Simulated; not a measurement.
# Ge4Cu4Yb4, PBE: a self-consistent calculation at fixed positions

Program: an electronic-structure code (development build), plane waves with its own PAW datasets. The cell is a crystal's, with a point defect. It was generated, and needn't be a real material.

## Input

Lengths are in Å, energies in eV and positions fractional. Keys for the starting density, mixing and convergence are left out.

```yaml
crystal:
  lattice:
    - [6.365041, 3.686543, -0.023066]
    - [-2.128481, 3.698323, 0.019647]
    - [-0.035677, 0.017301, 6.980007]
  atoms:
    - { symbol: Ge, position: [0.172983, 0.495662, 0.72506] }
    - { symbol: Cu, position: [0.675106, 0.963728, 0.721718] }
    - { symbol: Cu, position: [0.333067, 0.005183, 0.207718] }
    - { symbol: Cu, position: [0.833481, 0.532283, 0.211849] }
    - { symbol: Yb, position: [0.999303, 0.015357, 0.995464] }
    - { symbol: Yb, position: [0.499041, 0.535688, 0.014841] }
    - { symbol: Yb, position: [8.4e-05, 0.996053, 0.51036] }
    - { symbol: Yb, position: [0.506321, 0.4714, 0.513429] }
    - { symbol: Ge, position: [0.161778, 0.49491, 0.29367] }
    - { symbol: Ge, position: [0.65693, 0.989849, 0.282896] }
    - { symbol: Ge, position: [0.326924, 0.005488, 0.791738] }
    - { symbol: Cu, position: [0.831697, 0.490555, 0.762033] }
kpoints:
  mp_grid: { grid: [3, 4, 3], shift: [0.0, 0.5, 0.0] }
magnetization:
  spin_polarized: false
scf:
  occupations: { method: fermi_dirac }
  lower_state_search: "off"
hamiltonian:
  pseudopotentials: { kind: paw }
  xc: pbe
basis:
  ecutwfc: 420
```

## Result

- Free energy: -98865.2619 eV per cell, -8238.7718 eV per atom (its zero depends on the PAW datasets)
- Energy extrapolated to zero smearing: -98865.0217 eV per cell
- Valence electrons: 228
- k-points at the start of the run: 18
- Spin: not polarised

Electrons near each atom are the smooth valence density's integral over a sphere (radii in Å: Ge 1.40, Cu 1.40, Yb 1.40). The spheres may overlap, only waves up to 11 Å⁻¹ are summed, and the values aren't ionic charges.

| Atom | Electrons |
|---|---|
| Ge 1 | 13.25 |
| Cu 2 | 18.68 |
| Cu 3 | 18.73 |
| Cu 4 | 18.69 |
| Yb 5 | 22.10 |
| Yb 6 | 22.15 |
| Yb 7 | 22.13 |
| Yb 8 | 22.10 |
| Ge 9 | 13.12 |
| Ge 10 | 13.16 |
| Ge 11 | 13.24 |
| Cu 12 | 18.67 |

Long-wave Fourier components of the smooth valence density, as the integral over the cell of the density times exp(-iG·r), in electrons:

| h k l | d, Å | Re | Im |
|---|---|---|---|
| 1 0 0 | 7.355 | 0.39 | 9.49 |
| 0 0 1 | 6.980 | 2.37 | 2.77 |
| 1 0 -1 | 5.079 | 8.34 | -6.50 |
| 1 0 1 | 5.047 | -10.0 | 0.12 |
| 0 1 0 | 4.267 | 0.70 | 4.67 |
| 1 1 0 | 3.695 | 13.5 | -12.4 |
| 1 -1 0 | 3.686 | 27.2 | -6.64 |
| 2 0 0 | 3.678 | 18.5 | 7.42 |
| 0 1 1 | 3.656 | 3.57 | 5.60 |
| 0 1 -1 | 3.626 | 0.19 | 4.23 |
| 0 0 2 | 3.490 | -24.1 | -13.9 |
| 1 -1 -1 | 3.275 | 9.88 | -11.1 |
| 1 1 1 | 3.272 | -7.16 | -20.5 |
| 2 0 -1 | 3.262 | -8.14 | 22.7 |

This state isn't known to be the ground state.
